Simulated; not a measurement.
# Cr4Se6S, r2SCAN: a self-consistent calculation at fixed positions

Program: an electronic-structure code (development build), plane waves with its own PAW datasets. The cell is a crystal's, with a point defect. It was generated, and needn't be a real material.

## Input

Lengths are in Å, energies in eV and positions fractional. Keys for the starting density, mixing and convergence are left out.

```yaml
crystal:
  lattice:
    - [6.36632, 0.011016, 0.004855]
    - [-3.17362, 5.492299, -0.002593]
    - [-3.175506, 1.826918, 5.864814]
  atoms:
    - { symbol: Cr, position: [0.326461, 0.652016, 0.99621] }
    - { symbol: Cr, position: [0.701103, 0.330508, 0.012411] }
    - { symbol: Cr, position: [0.990665, 0.009924, 0.019092] }
    - { symbol: Se, position: [0.558287, 0.760985, 0.691117] }
    - { symbol: Se, position: [0.234859, 0.074663, 0.735391] }
    - { symbol: Se, position: [0.913337, 0.376954, 0.762434] }
    - { symbol: Se, position: [0.45099, 0.2417, 0.27992] }
    - { symbol: Se, position: [0.760335, 0.916549, 0.245906] }
    - { symbol: Se, position: [0.064655, 0.62187, 0.236281] }
    - { symbol: Cr, position: [0.505479, 0.533412, 0.481904] }
    - { symbol: S, position: [0.925645, 0.2424, 0.498293] }
kpoints:
  mp_grid: { grid: [4, 4, 3], shift: [0.5, 0.5, 0.5] }
magnetization:
  spin_polarized: false
scf:
  occupations: { method: fermi_dirac }
  lower_state_search: "off"
hamiltonian:
  pseudopotentials: { kind: paw }
  xc: r2scan
basis:
  ecutwfc: 500
```

## Result

- Free energy: -47301.0558 eV per cell, -4300.0960 eV per atom (its zero depends on the PAW datasets)
- Energy extrapolated to zero smearing: -47300.7840 eV per cell
- Valence electrons: 158
- k-points at the start of the run: 24
- Spin: not polarised

Electrons near each atom are the smooth valence density's integral over a sphere (radii in Å: Cr 1.40, Se 1.40, S 1.32). The spheres may overlap, only waves up to 11 Å⁻¹ are summed, and the values aren't ionic charges.

| Atom | Electrons |
|---|---|
| Cr 1 | 13.05 |
| Cr 2 | 13.19 |
| Cr 3 | 13.44 |
| Se 4 | 15.07 |
| Se 5 | 15.12 |
| Se 6 | 15.29 |
| Se 7 | 15.04 |
| Se 8 | 15.24 |
| Se 9 | 15.27 |
| Cr 10 | 13.34 |
| S 11 | 5.46 |

Long-wave Fourier components of the smooth valence density, as its integral over the cell times exp(-iG·r), in electrons:

| h k l | d, Å | Re | Im |
|---|---|---|---|
| 0 0 1 | 5.867 | 13.5 | -4.37 |
| 1 0 0 | 5.267 | -4.62 | 6.44 |
| 1 -1 -1 | 5.249 | -5.76 | -1.04 |
| 0 1 0 | 5.248 | -6.13 | -2.79 |
| 1 0 -1 | 4.672 | 12.0 | -0.66 |
| 1 -1 0 | 4.668 | 4.37 | 7.12 |
| 0 1 1 | 4.663 | 12.2 | -0.56 |
| 1 0 1 | 3.442 | 23.8 | 0.59 |
| 0 1 -1 | 3.436 | 2.27 | -2.25 |
| 1 -1 -2 | 3.434 | 3.24 | 13.1 |
| 2 -1 -1 | 3.183 | 6.86 | -0.49 |
| 1 1 0 | 3.181 | 14.6 | -5.95 |
| 1 -2 -1 | 3.172 | -0.42 | 4.43 |
| 1 -1 1 | 2.967 | -21.6 | -4.25 |

This state isn't known to be the ground state.
